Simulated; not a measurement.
# Pd2YbSi2, PBE: a self-consistent calculation at fixed positions

Program: an electronic-structure code (development build), plane waves with its own PAW datasets. The cell is strained, with displaced atoms. It was generated, and needn't be a real material.

## Input

Lengths are in Å, energies in eV and positions fractional. Keys for the starting density, mixing and convergence are left out.

```yaml
crystal:
  lattice:
    - [-0.05719, 4.129988, 0.00909]
    - [4.046671, -0.05719, 0.081366]
    - [1.896723, 2.025449, -4.969366]
  atoms:
    - { symbol: Pd, position: [0.74577, 0.281061, 0.501919] }
    - { symbol: Pd, position: [0.270157, 0.762288, 0.504778] }
    - { symbol: Yb, position: [0.929005, 0.028001, 0.018148] }
    - { symbol: Si, position: [0.388207, 0.339252, 0.229459] }
    - { symbol: Si, position: [0.602432, 0.61713, 0.733595] }
kpoints:
  mp_grid: { grid: [5, 5, 4], shift: [0.0, 0.0, 0.0] }
magnetization:
  spin_polarized: false
scf:
  occupations: { method: fermi_dirac }
  lower_state_search: "off"
hamiltonian:
  pseudopotentials: { kind: paw }
  xc: pbe
basis:
  ecutwfc: 420
```

## Result

- Free energy: -29015.3329 eV per cell, -5803.0666 eV per atom (its zero depends on the PAW datasets)
- Energy extrapolated to zero smearing: -29015.2577 eV per cell
- Valence electrons: 68
- k-points at the start of the run: 51
- Spin: not polarised

Electrons near each atom are the smooth valence density's integral over a sphere (radii in Å: Pd 1.40, Yb 1.40, Si 1.40). The spheres may overlap, only waves up to 11 Å⁻¹ are summed, and the values aren't ionic charges.

| Atom | Electrons |
|---|---|
| Pd 1 | 17.72 |
| Pd 2 | 17.73 |
| Yb 3 | 22.08 |
| Si 4 | 3.72 |
| Si 5 | 4.12 |

Long-wave Fourier components of the smooth valence density, as its integral over the cell times exp(-iG·r), in electrons:

| h k l | d, Å | Re | Im |
|---|---|---|---|
| 0 0 1 | 5.012 | -10.0 | -1.68 |
| 1 0 0 | 3.825 | 11.8 | 8.07 |
| 1 0 1 | 3.811 | 17.6 | 5.58 |
| 0 1 0 | 3.802 | 14.3 | -3.39 |
| 0 1 1 | 3.699 | 16.3 | -6.16 |
| 1 -1 0 | 2.930 | -7.50 | 7.23 |
| 1 1 1 | 2.849 | -4.39 | 7.67 |
| 0 1 -1 | 2.627 | 17.4 | -1.06 |
| 1 0 -1 | 2.604 | 14.9 | 7.86 |
| 1 0 2 | 2.591 | 13.6 | 3.68 |
| 1 -1 1 | 2.558 | 32.5 | 8.49 |
| 0 1 2 | 2.527 | 13.2 | -5.33 |
| 1 1 0 | 2.511 | 33.5 | 0.17 |
| 0 0 2 | 2.506 | 32.7 | -4.45 |

This state isn't known to be the ground state.
